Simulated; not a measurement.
# KBi2S4Sb, r2SCAN: a self-consistent calculation at fixed positions

Program: an electronic-structure code (development build), plane waves with its own PAW datasets. The cell is a known structure type with other elements put in, at an estimated volume. It was generated, and needn't be a real material.

## Input

Lengths are in Å, energies in eV and positions fractional. Keys for the starting density, mixing and convergence are left out.

```yaml
crystal:
  lattice:
    - [-3.536305, 3.536305, 4.333334]
    - [3.536305, -3.536305, 4.333334]
    - [3.536305, 3.536305, -4.333334]
  atoms:
    - { symbol: K, position: [0.0, 0.0, 0.0] }
    - { symbol: Bi, position: [0.75, 0.25, 0.5] }
    - { symbol: Bi, position: [0.25, 0.75, 0.5] }
    - { symbol: S, position: [0.857, 0.459, 0.0] }
    - { symbol: S, position: [0.541, 0.541, 0.398] }
    - { symbol: S, position: [0.459, 0.857, 0.0] }
    - { symbol: S, position: [0.143, 0.143, 0.602] }
    - { symbol: Sb, position: [0.5, 0.5, 0.0] }
kpoints:
  mp_grid: { grid: [4, 4, 4], shift: [0.0, 0.0, 0.0] }
magnetization:
  spin_polarized: false
scf:
  occupations: { method: fermi_dirac }
  lower_state_search: "off"
hamiltonian:
  pseudopotentials: { kind: paw }
  xc: r2scan
basis:
  ecutwfc: 500
```

## Result

- Free energy: -36488.3478 eV per cell, -4561.0435 eV per atom (its zero depends on the PAW datasets)
- Energy extrapolated to zero smearing: -36488.2827 eV per cell
- Valence electrons: 78
- k-points at the start of the run: 13
- Spin: not polarised

Electrons near each atom are the smooth valence density's integral over a sphere (radii in Å: K 1.40, Bi 1.40, S 1.32, Sb 1.40). The spheres may overlap, only waves up to 11 Å⁻¹ are summed, and the values aren't ionic charges.

| Atom | Electrons |
|---|---|
| K 1 | 7.82 |
| Bi 2 | 12.78 |
| Bi 3 | 12.78 |
| S 4 | 5.41 |
| S 5 | 5.41 |
| S 6 | 5.41 |
| S 7 | 5.41 |
| Sb 8 | 13.23 |

Long-wave Fourier components of the smooth valence density, as its integral over the cell times exp(-iG·r), in electrons:

| h k l | d, Å | Re | Im |
|---|---|---|---|
| 0 1 0 | 5.480 | -8.34 | 0.00 |
| 0 1 -1 | 5.480 | -8.34 | 0.00 |
| 1 0 0 | 5.480 | -8.34 | 0.00 |
| 1 0 -1 | 5.480 | -8.34 | 0.00 |
| 0 0 1 | 5.001 | -2.41 | 0.00 |
| 1 -1 0 | 5.001 | -2.41 | 0.00 |
| 1 1 -1 | 4.333 | -10.1 | 0.00 |
| 1 -1 -1 | 3.536 | 23.3 | 0.00 |
| 1 -1 1 | 3.536 | 23.3 | 0.00 |
| 0 2 -1 | 3.275 | 31.3 | 10.1 |
| 1 1 0 | 3.275 | 31.3 | -10.1 |
| 1 1 -2 | 3.275 | 31.3 | -10.1 |
| 2 0 -1 | 3.275 | 31.3 | 10.1 |
| 0 1 1 | 2.971 | -2.33 | 5.02 |

This state isn't known to be the ground state.
